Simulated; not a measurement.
# Cr2ReAl2, r2SCAN: a self-consistent calculation at fixed positions

Program: an electronic-structure code (development build), plane waves with its own PAW datasets. The cell is a known structure type with other elements put in, at an estimated volume. It was generated, and needn't be a real material.

## Input

Lengths are in Å, energies in eV and positions fractional. Keys for the starting density, mixing and convergence are left out.

```yaml
crystal:
  lattice:
    - [3.227988, 0.0, 0.0]
    - [1.613994, -6.072492, 0.0]
    - [0.0, 0.0, -3.261176]
  atoms:
    - { symbol: Cr, position: [0.14686, 0.70628, 0.0] }
    - { symbol: Cr, position: [0.85314, 0.29372, 0.0] }
    - { symbol: Re, position: [0.5, 0.0, 0.5] }
    - { symbol: Al, position: [0.29401, 0.41198, 0.5] }
    - { symbol: Al, position: [0.70599, 0.58802, 0.5] }
kpoints:
  mp_grid: { grid: [6, 3, 6], shift: [0.0, 0.5, 0.0] }
magnetization:
  spin_polarized: false
scf:
  occupations: { method: fermi_dirac, width: 0.0754 }
  lower_state_search: "off"
hamiltonian:
  pseudopotentials: { kind: paw }
  xc: r2scan
basis:
  ecutwfc: 500
```

## Result

- Free energy: -18720.0388 eV per cell, -3744.0078 eV per atom (its zero depends on the PAW datasets)
- Energy extrapolated to zero smearing: -18719.9977 eV per cell
- Valence electrons: 49
- k-points at the start of the run: 40
- Spin: not polarised

Electrons near each atom are the smooth valence density's integral over a sphere (radii in Å: Cr 1.40, Re 1.40, Al 1.40). The spheres may overlap, only waves up to 11 Å⁻¹ are summed, and the values aren't ionic charges.

| Atom | Electrons |
|---|---|
| Cr 1 | 13.81 |
| Cr 2 | 13.81 |
| Re 3 | 13.42 |
| Al 4 | 3.77 |
| Al 5 | 3.77 |

Long-wave Fourier components of the smooth valence density, as its integral over the cell times exp(-iG·r), in electrons:

| h k l | d, Å | Re | Im |
|---|---|---|---|
| 0 1 0 | 6.072 | 2.40 | 0.00 |
| 0 0 1 | 3.261 | 9.29 | 0.00 |
| 1 0 0 | 3.120 | 2.74 | 0.00 |
| 1 1 0 | 3.120 | 2.74 | 0.00 |
| 0 2 0 | 3.036 | -7.24 | 0.00 |
| 0 1 1 | 2.873 | -11.9 | 0.00 |
| 0 1 -1 | 2.873 | -11.9 | 0.00 |
| 1 2 0 | 2.524 | -21.7 | 0.00 |
| 1 -1 0 | 2.524 | -21.7 | 0.00 |
| 1 0 1 | 2.254 | 14.5 | 0.00 |
| 1 0 -1 | 2.254 | 14.5 | 0.00 |
| 1 1 1 | 2.254 | 14.5 | 0.00 |
| 1 1 -1 | 2.254 | 14.5 | 0.00 |
| 0 2 1 | 2.222 | -17.8 | 0.00 |

This state isn't known to be the ground state.
